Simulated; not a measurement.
# SrGa4, r2SCAN: a self-consistent calculation at fixed positions

Program: an electronic-structure code (development build), plane waves with its own PAW datasets. The cell is a slab in vacuum. It was generated, and needn't be a real material.

## Input

Lengths are in Å, energies in eV and positions fractional. Keys for the starting density, mixing and convergence are left out.

```yaml
crystal:
  lattice:
    - [5.988252, 0.0, 0.0]
    - [1.556494, 4.08851, 0.0]
    - [0.0, 0.0, 11.767773]
  atoms:
    - { symbol: Sr, position: [0.251419, 0.902908, 0.291219] }
    - { symbol: Ga, position: [0.544332, 0.738937, 0.03984] }
    - { symbol: Ga, position: [0.676422, 0.174867, 0.211771] }
    - { symbol: Ga, position: [0.311949, 0.351549, 0.086381] }
    - { symbol: Ga, position: [0.90291, 0.561882, 0.159153] }
kpoints:
  mp_grid: { grid: [3, 5, 1], shift: [0.5, 0.5, 0.0] }
magnetization:
  spin_polarized: false
scf:
  occupations: { method: gaussian, width: 0.0272 }
  lower_state_search: "off"
hamiltonian:
  pseudopotentials: { kind: paw }
  xc: r2scan
basis:
  ecutwfc: 500
```

## Result

- Free energy: -18715.6399 eV per cell, -3743.1280 eV per atom (its zero depends on the PAW datasets)
- Energy extrapolated to zero smearing: -18715.6399 eV per cell
- Valence electrons: 62
- k-points at the start of the run: 8
- Spin: not polarised

Electrons near each atom are the smooth valence density's integral over a sphere (radii in Å: Sr 1.40, Ga 1.40). The spheres may overlap, only waves up to 11 Å⁻¹ are summed, and the values aren't ionic charges.

| Atom | Electrons |
|---|---|
| Sr 1 | 7.98 |
| Ga 2 | 11.96 |
| Ga 3 | 12.04 |
| Ga 4 | 12.10 |
| Ga 5 | 12.14 |

Long-wave Fourier components of the smooth valence density, as its integral over the cell times exp(-iG·r), in electrons:

| h k l | d, Å | Re | Im |
|---|---|---|---|
| 0 0 1 | 11.768 | 30.7 | -41.5 |
| 0 0 2 | 5.884 | -6.48 | -28.0 |
| 1 0 0 | 5.596 | -11.1 | 2.07 |
| 1 0 1 | 5.054 | -6.45 | 3.65 |
| 1 0 -1 | 5.054 | -14.0 | -0.44 |
| 0 1 0 | 4.088 | -6.93 | 0.05 |
| 1 1 0 | 4.061 | -8.15 | -0.05 |
| 1 0 2 | 4.055 | -4.54 | -4.70 |
| 1 0 -2 | 4.055 | -15.5 | -9.97 |
| 0 0 3 | 3.923 | -5.77 | -6.47 |
| 0 1 1 | 3.862 | -15.2 | 4.16 |
| 0 1 -1 | 3.862 | -6.94 | -0.22 |
| 1 1 1 | 3.838 | -7.74 | 2.32 |
| 1 1 -1 | 3.838 | -14.9 | -2.91 |

This state isn't known to be the ground state.
